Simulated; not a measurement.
# NiBr2, a composed functional: a self-consistent calculation at fixed positions

Program: an electronic-structure code (development build), plane waves with its own PAW datasets. The cell is a known structure type with other elements put in, then strained and with its atoms displaced. It was generated, and needn't be a real material.

## Input

Lengths are in Å, energies in eV and positions fractional. Keys for the starting density, mixing and convergence are left out.

```yaml
crystal:
  lattice:
    - [3.810812, -0.048896, 0.00217]
    - [-1.947751, 3.294332, -0.025324]
    - [0.031709, -2.224785, 6.033564]
  atoms:
    - { symbol: Ni, position: [0.055154, 0.079189, 0.033846] }
    - { symbol: Br, position: [0.592395, 0.231419, 0.787258] }
    - { symbol: Br, position: [0.352227, 0.781867, 0.231637] }
kpoints:
  mp_grid: { grid: [4, 4, 2], shift: [0, 0, 0] }
magnetization:
  spin_polarized: false
scf:
  occupations: { method: gaussian, width: 0.059 }
hamiltonian:
  pseudopotentials: { kind: paw }
  xc:
    exchange: hjs_pbesol
    correlation: pbesol
    exx: { coeff: 0.257, omega: 0.207 }
basis:
  ecutwfc: 420
```

## Result

The hybrid ran on the mesh above. Its free energy and density were then corrected to a 6×6×3 mesh, by adding the change that a PBEsol run showed between the two meshes.

- Free energy: -11317.5362 eV per cell, -3772.5121 eV per atom (its zero depends on the PAW datasets)
- Valence electrons: 32
- k-points at the start of the run: 20
- Spin: not polarised

Electrons near each atom are the smooth valence density's integral over a sphere (radii in Å: Ni 1.38, Br 1.40). The spheres may overlap, only waves up to 11 Å⁻¹ are summed, and the values aren't ionic charges.

| Atom | Electrons |
|---|---|
| Ni 1 | 17.43 |
| Br 2 | 6.05 |
| Br 3 | 6.20 |

Long-wave Fourier components of the smooth valence density, as the integral over the cell of the density times exp(-iG·r), in electrons:

| h k l | d, Å | Re | Im |
|---|---|---|---|
| 0 0 1 | 6.017 | 18.1 | -3.57 |
| 1 -1 0 | 3.269 | 8.84 | 1.04 |
| 0 1 -1 | 3.225 | 7.31 | -4.09 |
| 1 0 0 | 3.200 | 8.56 | -5.56 |
| 1 -1 1 | 3.132 | 16.5 | -0.40 |
| 1 0 -1 | 3.069 | 16.7 | -1.08 |
| 0 1 0 | 3.059 | 12.9 | -6.58 |
| 0 0 2 | 3.009 | 7.07 | -4.99 |
| 1 -1 -1 | 2.668 | 8.75 | 3.64 |
| 0 1 -2 | 2.666 | 10.6 | -1.13 |
| 1 0 1 | 2.632 | 7.29 | -7.19 |
| 1 -1 2 | 2.458 | 14.9 | -3.00 |
| 1 0 -2 | 2.426 | 15.0 | 1.81 |
| 0 1 1 | 2.405 | 12.5 | -8.30 |

This state isn't known to be the ground state. Spin polarisation was switched off, and a magnetic state may lie much lower.
